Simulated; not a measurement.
# CoNbSn, PBE0: a self-consistent calculation at fixed positions

Program: an electronic-structure code (development build), plane waves with its own PAW datasets. The cell is strained, with displaced atoms. It was generated, and needn't be a real material.

## Input

Lengths are in Å, energies in eV and positions fractional. Keys for the starting density, mixing and convergence are left out.

```yaml
crystal:
  lattice:
    - [0.00778, 2.923551, 2.934487]
    - [2.949823, -0.002661, 2.944928]
    - [2.948581, 2.93275, -0.001419]
  atoms:
    - { symbol: Co, position: [0.521349, 0.510608, 0.473628], spin: 3.0 }
    - { symbol: Nb, position: [0.252192, 0.258467, 0.254995], spin: 1.0 }
    - { symbol: Sn, position: [0.991521, 0.985495, 0.00122] }
kpoints:
  mp_grid: { grid: [5, 5, 5], shift: [0, 0, 0] }
magnetization:
  spin_polarized: true
scf:
  occupations: { method: fermi_dirac }
hamiltonian:
  pseudopotentials: { kind: paw }
  xc: pbe0
basis:
  ecutwfc: 420
```

## Result

- Free energy: -15703.1859 eV per cell, -5234.3953 eV per atom (its zero depends on the PAW datasets)
- Energy extrapolated to zero smearing: -15703.1768 eV per cell
- Valence electrons: 44
- k-points at the start of the run: 63
- Spin: collinear
- Total spin moment of the cell: about 1.2 μB

Electrons near each atom are the smooth valence density's integral over a sphere (radii in Å: Co 1.39, Nb 1.40, Sn 1.40). The spheres may overlap, only waves up to 11 Å⁻¹ are summed, and the values aren't ionic charges. The spin moments are the program's own, from other spheres that don't overlap.

| Atom | Electrons | Spin moment, μB |
|---|---|---|
| Co 1 | 16.79 | 1.80 |
| Nb 2 | 11.93 | -0.38 |
| Sn 3 | 12.91 | 0.02 |

Long-wave Fourier components of the smooth valence density, as the integral over the cell of the density times exp(-iG·r), in electrons:

| h k l | d, Å | Re | Im |
|---|---|---|---|
| 0 1 0 | 3.398 | -4.72 | -5.94 |
| 0 0 1 | 3.397 | -4.37 | -9.94 |
| 1 1 1 | 3.394 | -3.60 | 9.34 |
| 1 0 0 | 3.382 | -4.30 | -5.37 |
| 0 1 1 | 2.945 | 13.8 | 2.50 |
| 1 1 0 | 2.940 | 13.5 | -0.89 |
| 1 0 1 | 2.929 | 13.8 | 1.07 |
| 1 2 1 | 2.084 | 19.2 | -0.36 |
| 0 1 -1 | 2.079 | 19.0 | -1.83 |
| 1 1 2 | 2.079 | 19.2 | 1.49 |
| 1 0 -1 | 2.078 | 18.9 | -2.53 |
| 1 -1 0 | 2.075 | 19.2 | -0.72 |
| 2 1 1 | 2.071 | 19.0 | -1.07 |
| 1 2 2 | 1.777 | -4.82 | -2.38 |

This state isn't known to be the ground state.
